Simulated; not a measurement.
# SrSn2Ag2, PBE with spin-orbit coupling: a self-consistent calculation at fixed positions

Program: an electronic-structure code (development build), plane waves with its own PAW datasets. The cell is strained, with displaced atoms. It was generated, and needn't be a real material.

## Input

Lengths are in Å, energies in eV and positions fractional. Keys for the starting density, mixing and convergence are left out.

```yaml
crystal:
  lattice:
    - [0.013304, 4.732737, 0.016979]
    - [4.716107, 0.013304, 0.028692]
    - [2.328671, 2.351697, -5.91529]
  atoms:
    - { symbol: Sr, position: [0.973533, 0.070885, 0.967881] }
    - { symbol: Sn, position: [0.378141, 0.386305, 0.232647] }
    - { symbol: Sn, position: [0.71624, 0.595986, 0.757052] }
    - { symbol: Ag, position: [0.701777, 0.227754, 0.502681] }
    - { symbol: Ag, position: [0.237971, 0.728835, 0.489507] }
kpoints:
  mp_grid: { grid: [4, 4, 3], shift: [0.0, 0.0, 0.5] }
magnetization:
  noncollinear: true
  spin_orbit: true
scf:
  occupations: { method: fermi_dirac }
hamiltonian:
  pseudopotentials: { kind: paw_fr }
  xc: pbe
basis:
  ecutwfc: 420
```

## Result

- Free energy: -30784.0368 eV per cell, -6156.8074 eV per atom (its zero depends on the PAW datasets)
- Energy extrapolated to zero smearing: -30784.0049 eV per cell
- Valence electrons: 76
- k-points at the start of the run: 26
- Spin: spinor wavefunctions, with every site's spin moment under 0.01 μB

Electrons near each atom are the smooth valence density's integral over a sphere (radii in Å: Sr 1.40, Sn 1.40, Ag 1.40). The spheres may overlap, only waves up to 11 Å⁻¹ are summed, and the values aren't ionic charges.

| Atom | Electrons |
|---|---|
| Sr 1 | 8.04 |
| Sn 2 | 12.31 |
| Sn 3 | 12.43 |
| Ag 4 | 18.05 |
| Ag 5 | 18.16 |

Long-wave Fourier components of the smooth valence density, as its integral over the cell times exp(-iG·r), in electrons:

| h k l | d, Å | Re | Im |
|---|---|---|---|
| 0 0 1 | 5.938 | -24.4 | 0.80 |
| 1 0 0 | 4.407 | -6.87 | 3.47 |
| 0 1 0 | 4.401 | -10.7 | -3.77 |
| 1 0 1 | 4.386 | -10.3 | 7.84 |
| 0 1 1 | 4.365 | -6.62 | -2.65 |
| 1 1 1 | 3.350 | -3.33 | -13.3 |
| 1 -1 0 | 3.331 | -7.44 | -4.12 |
| 0 1 -1 | 3.050 | 11.6 | -2.75 |
| 1 0 -1 | 3.047 | 21.6 | -3.97 |
| 1 0 2 | 3.026 | 8.61 | 1.01 |
| 0 1 2 | 3.014 | 13.8 | 0.78 |
| 0 0 2 | 2.969 | 13.1 | 1.98 |
| 1 1 0 | 2.935 | 25.3 | 7.26 |
| 1 -1 1 | 2.910 | 34.5 | 2.78 |

This state isn't known to be the ground state.
